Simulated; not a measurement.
# Ru2Ce2S4O2, PBEsol: a self-consistent calculation at fixed positions

Program: an electronic-structure code (development build), plane waves with its own PAW datasets. The cell is a known structure type with other elements put in, at an estimated volume. It was generated, and needn't be a real material.

## Input

Lengths are in Å, energies in eV and positions fractional. Keys for the starting density, mixing and convergence are left out.

```yaml
crystal:
  lattice:
    - [0.0, 0.0, 3.706953]
    - [0.00972, -7.959478, 0.0]
    - [5.765148, 0.0, 1.853477]
  atoms:
    - { symbol: Ru, position: [0.5, 0.5, 0.0] }
    - { symbol: Ru, position: [0.0, 0.0, 0.0] }
    - { symbol: Ce, position: [0.26555, 0.79203, 0.4689] }
    - { symbol: Ce, position: [0.73445, 0.20797, 0.5311] }
    - { symbol: S, position: [0.5426, 0.8019, 0.9148] }
    - { symbol: S, position: [0.4574, 0.1981, 0.0852] }
    - { symbol: O, position: [0.8348, 0.9404, 0.3304] }
    - { symbol: O, position: [0.1652, 0.0596, 0.6696] }
    - { symbol: S, position: [0.865, 0.5299, 0.27] }
    - { symbol: S, position: [0.135, 0.4701, 0.73] }
kpoints:
  mp_grid: { grid: [5, 3, 3], shift: [0.5, 0.5, 0.5] }
magnetization:
  spin_polarized: false
scf:
  occupations: { method: fermi_dirac }
  lower_state_search: "off"
hamiltonian:
  pseudopotentials: { kind: paw }
  xc: pbesol
basis:
  ecutwfc: 420
```

## Result

- Free energy: -29275.4625 eV per cell, -2927.5462 eV per atom (its zero depends on the PAW datasets)
- Energy extrapolated to zero smearing: -29275.2919 eV per cell
- Valence electrons: 92
- k-points at the start of the run: 23
- Spin: not polarised

Electrons near each atom are the smooth valence density's integral over a sphere (radii in Å: Ru 1.40, Ce 1.40, S 1.32, O 0.95). The spheres may overlap, only waves up to 11 Å⁻¹ are summed, and the values aren't ionic charges.

| Atom | Electrons |
|---|---|
| Ru 1 | 15.22 |
| Ru 2 | 15.43 |
| Ce 3 | 9.31 |
| Ce 4 | 9.31 |
| S 5 | 5.38 |
| S 6 | 5.38 |
| O 7 | 5.71 |
| O 8 | 5.71 |
| S 9 | 5.39 |
| S 10 | 5.39 |

Long-wave Fourier components of the smooth valence density, as its integral over the cell times exp(-iG·r), in electrons:

| h k l | d, Å | Re | Im |
|---|---|---|---|
| 0 1 0 | 7.960 | 8.92 | 0.00 |
| 0 0 1 | 5.765 | 11.7 | 0.00 |
| 0 1 1 | 4.672 | -1.59 | 0.00 |
| 0 1 -1 | 4.666 | -9.16 | 0.00 |
| 0 2 0 | 3.980 | 20.6 | 0.00 |
| 1 0 1 | 3.529 | 1.84 | 0.00 |
| 1 0 0 | 3.529 | 1.84 | 0.00 |
| 0 2 1 | 3.277 | 23.9 | 0.00 |
| 0 2 -1 | 3.273 | 18.8 | 0.00 |
| 1 1 1 | 3.227 | 14.4 | 0.00 |
| 1 -1 0 | 3.227 | 14.4 | 0.00 |
| 1 1 0 | 3.226 | 23.5 | 0.00 |
| 1 -1 1 | 3.226 | 23.5 | 0.00 |
| 0 0 2 | 2.883 | 19.5 | 0.00 |

This state isn't known to be the ground state.
